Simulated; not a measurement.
# I6PdRb2, PBE: a self-consistent calculation at fixed positions

Program: an electronic-structure code (development build), plane waves with its own PAW datasets. The cell is strained, with displaced atoms. It was generated, and needn't be a real material.

## Input

Lengths are in Å, energies in eV and positions fractional. Keys for the starting density, mixing and convergence are left out.

```yaml
crystal:
  lattice:
    - [-0.029341, 5.435179, 5.456676]
    - [5.492711, -0.007228, 5.434562]
    - [5.529136, 5.44949, -0.043653]
  atoms:
    - { symbol: I, position: [0.78112, 0.233474, 0.219754] }
    - { symbol: I, position: [0.28112, 0.789727, 0.222032] }
    - { symbol: I, position: [0.273176, 0.761076, 0.768977] }
    - { symbol: I, position: [0.79376, 0.250948, 0.756023] }
    - { symbol: I, position: [0.205206, 0.248011, 0.785766] }
    - { symbol: I, position: [0.804624, 0.766547, 0.212583] }
    - { symbol: Pd, position: [0.019402, 0.957132, 0.975294] }
    - { symbol: Rb, position: [0.227863, 0.278309, 0.26435] }
    - { symbol: Rb, position: [0.725065, 0.749552, 0.750896] }
kpoints:
  mp_grid: { grid: [3, 3, 3], shift: [0.0, 0.0, 0.5] }
magnetization:
  spin_polarized: false
scf:
  occupations: { method: gaussian, width: 0.1215 }
  lower_state_search: "off"
hamiltonian:
  pseudopotentials: { kind: paw }
  xc: pbe
basis:
  ecutwfc: 420
```

## Result

- Free energy: -58587.8152 eV per cell, -6509.7572 eV per atom (its zero depends on the PAW datasets)
- Energy extrapolated to zero smearing: -58587.8023 eV per cell
- Valence electrons: 138
- k-points at the start of the run: 14
- Spin: not polarised

Electrons near each atom are the smooth valence density's integral over a sphere (radii in Å: I 1.40, Pd 1.40, Rb 1.40). The spheres may overlap, only waves up to 11 Å⁻¹ are summed, and the values aren't ionic charges.

| Atom | Electrons |
|---|---|
| I 1 | 15.08 |
| I 2 | 15.08 |
| I 3 | 15.34 |
| I 4 | 15.16 |
| I 5 | 15.12 |
| I 6 | 15.36 |
| Pd 7 | 18.01 |
| Rb 8 | 7.45 |
| Rb 9 | 7.46 |

Long-wave Fourier components of the smooth valence density, as its integral over the cell times exp(-iG·r), in electrons:

| h k l | d, Å | Re | Im |
|---|---|---|---|
| 0 0 1 | 6.363 | 29.8 | 2.86 |
| 1 0 0 | 6.341 | 26.8 | -2.68 |
| 0 1 0 | 6.308 | 22.1 | 3.85 |
| 1 1 1 | 6.296 | 28.5 | 3.41 |
| 0 1 1 | 5.525 | 29.7 | 4.00 |
| 1 1 0 | 5.467 | 30.0 | -10.9 |
| 1 0 1 | 5.446 | 30.5 | -0.69 |
| 1 0 -1 | 3.910 | 2.36 | -3.15 |
| 1 1 2 | 3.881 | 0.71 | 11.4 |
| 1 -1 0 | 3.876 | -1.27 | 4.78 |
| 0 1 -1 | 3.866 | 1.83 | 6.56 |
| 1 2 1 | 3.863 | -2.94 | 1.87 |
| 2 1 1 | 3.851 | 3.93 | 12.0 |
| 0 1 2 | 3.338 | 14.2 | 5.46 |

This state isn't known to be the ground state.
